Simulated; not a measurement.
# O6Cr2, PBE +U with spin-orbit coupling: a self-consistent calculation at fixed positions

Program: an electronic-structure code (development build), plane waves with its own PAW datasets. The cell is strained, with displaced atoms. It was generated, and needn't be a real material.

## Input

Lengths are in Å, energies in eV and positions fractional. Keys for the starting density, mixing and convergence are left out.

```yaml
crystal:
  lattice:
    - [2.34854167, 4.2079991, 0.04548516]
    - [2.31926368, -4.19161341, -0.06300245]
    - [0.02100685, -0.07281107, -5.70369835]
  atoms:
    - { symbol: O, position: [0.13843175, 0.44846817, 0.74220286] }
    - { symbol: O, position: [0.47847944, 0.16204351, 0.24488655] }
    - { symbol: Cr, position: [0.90733295, 0.09771751, 0.7388075], spin: 3, spin_axis: [0.00368, -0.01276, -0.99991] }
    - { symbol: Cr, position: [0.10785827, 0.91702748, 0.24538505], spin: 3, spin_axis: [0.00368, -0.01276, -0.99991] }
    - { symbol: O, position: [0.8908172, 0.90548012, 0.9968608] }
    - { symbol: O, position: [0.87865585, 0.87639821, 0.50841182] }
    - { symbol: O, position: [0.67679386, 0.2316764, 0.7385472] }
    - { symbol: O, position: [0.20105583, 0.66423851, 0.24621323] }
kpoints:
  mp_grid: { grid: [5, 5, 3], shift: [0.0, 0.5, 0.5] }
magnetization:
  noncollinear: true
  spin_orbit: true
scf:
  occupations: { method: gaussian, width: 0.0225 }
hamiltonian:
  pseudopotentials: { kind: paw_fr }
  xc: pbe
  hubbard:
    projectors: all-electron-ortho-atomic
    sites: [{ species: Cr, l: d, u_eff: 3.85 }]
basis:
  ecutwfc: 420
```

## Result

- Free energy: -10144.5830 eV per cell, -1268.0729 eV per atom (its zero depends on the PAW datasets)
- Energy extrapolated to zero smearing: -10144.5830 eV per cell
- Valence electrons: 64
- k-points at the start of the run: 75
- Spin: spinor wavefunctions, with every site's spin moment under 0.01 μB

Electrons near each atom are the smooth valence density's integral over a sphere (radii in Å: O 0.95, Cr 1.40). The spheres may overlap, only waves up to 11 Å⁻¹ are summed, and the values aren't ionic charges.

| Atom | Electrons |
|---|---|
| O 1 | 5.96 |
| O 2 | 5.75 |
| Cr 3 | 17.93 |
| Cr 4 | 17.09 |
| O 5 | 5.82 |
| O 6 | 5.78 |
| O 7 | 5.75 |
| O 8 | 5.81 |

Eigenvalues of the Hubbard occupation matrices (spin and orbital together):

- Cr 3 3d: 0.38 0.38 0.42 0.42 0.44 0.44 0.46 0.46 0.50 0.50
- Cr 4 3d: 0.40 0.40 0.42 0.42 0.43 0.43 0.45 0.45 0.49 0.49

Long-wave Fourier components of the smooth valence density, as its integral over the cell times exp(-iG·r), in electrons:

| h k l | d, Å | Re | Im |
|---|---|---|---|
| 0 0 1 | 5.702 | -0.85 | 0.42 |
| 1 -1 0 | 4.199 | 4.38 | -0.13 |
| 1 0 0 | 4.092 | 22.4 | 1.16 |
| 0 1 0 | 4.067 | 21.7 | -1.05 |
| 1 -1 -1 | 3.423 | 24.5 | -1.31 |
| 0 1 1 | 3.342 | 16.9 | -3.95 |
| 1 -1 1 | 3.340 | -24.0 | 0.07 |
| 1 0 -1 | 3.334 | 17.2 | -6.04 |
| 1 0 1 | 3.315 | -17.5 | 3.88 |
| 0 1 -1 | 3.282 | -15.9 | 4.38 |
| 0 0 2 | 2.851 | -26.0 | -3.58 |
| 2 -1 0 | 2.408 | 6.47 | 13.2 |
| 1 -2 0 | 2.393 | 8.31 | -12.1 |
| 1 -1 -2 | 2.387 | 11.2 | 0.65 |

This state isn't known to be the ground state.
